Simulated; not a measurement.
# SmFe5, PBE: a self-consistent calculation at fixed positions

Program: an electronic-structure code (development build), plane waves with its own PAW datasets. The cell is strained, with displaced atoms. It was generated, and needn't be a real material.

## Input

Lengths are in Å, energies in eV and positions fractional. Keys for the starting density, mixing and convergence are left out.

```yaml
crystal:
  lattice:
    - [4.843232, -0.069802, 0.095681]
    - [-2.482066, 4.277208, -0.072752]
    - [0.080055, -0.024068, 4.095116]
  atoms:
    - { symbol: Sm, position: [0.955104, 0.963689, 0.009579] }
    - { symbol: Fe, position: [0.279834, 0.565386, 0.94901] }
    - { symbol: Fe, position: [0.636767, 0.354239, 0.036245] }
    - { symbol: Fe, position: [0.58707, 0.066117, 0.55048] }
    - { symbol: Fe, position: [0.535494, 0.571349, 0.54278] }
    - { symbol: Fe, position: [0.044004, 0.581221, 0.506083] }
kpoints:
  mp_grid: { grid: [4, 4, 5], shift: [0.0, 0.0, 0.0] }
magnetization:
  spin_polarized: false
scf:
  occupations: { method: gaussian, width: 0.0438 }
  lower_state_search: "off"
hamiltonian:
  pseudopotentials: { kind: paw }
  xc: pbe
basis:
  ecutwfc: 420
```

## Result

- Free energy: -30639.6827 eV per cell, -5106.6138 eV per atom (its zero depends on the PAW datasets)
- Energy extrapolated to zero smearing: -30639.6702 eV per cell
- Valence electrons: 96
- k-points at the start of the run: 42
- Spin: not polarised

Electrons near each atom are the smooth valence density's integral over a sphere (radii in Å: Sm 1.40, Fe 1.40). The spheres may overlap, only waves up to 11 Å⁻¹ are summed, and the values aren't ionic charges.

| Atom | Electrons |
|---|---|
| Sm 1 | 14.00 |
| Fe 2 | 16.36 |
| Fe 3 | 16.00 |
| Fe 4 | 15.90 |
| Fe 5 | 16.41 |
| Fe 6 | 16.07 |

Long-wave Fourier components of the smooth valence density, as its integral over the cell times exp(-iG·r), in electrons:

| h k l | d, Å | Re | Im |
|---|---|---|---|
| 1 -1 0 | 4.255 | -7.48 | 2.22 |
| 0 1 0 | 4.241 | -20.8 | 4.27 |
| 1 0 0 | 4.153 | -11.8 | 6.40 |
| 0 0 1 | 4.093 | -1.93 | 8.67 |
| 1 -1 1 | 3.010 | 8.06 | -2.91 |
| 0 1 -1 | 2.961 | 5.00 | -6.37 |
| 1 0 1 | 2.957 | 11.1 | -9.78 |
| 0 1 1 | 2.929 | -1.97 | -10.5 |
| 1 -1 -1 | 2.893 | 21.6 | 0.64 |
| 1 0 -1 | 2.875 | 4.49 | 0.24 |
| 1 -2 0 | 2.472 | 11.6 | -7.23 |
| 2 -1 0 | 2.420 | 12.8 | 1.56 |
| 1 1 0 | 2.412 | 16.3 | 20.9 |
| 1 -2 1 | 2.144 | 31.7 | -6.98 |

This state isn't known to be the ground state.
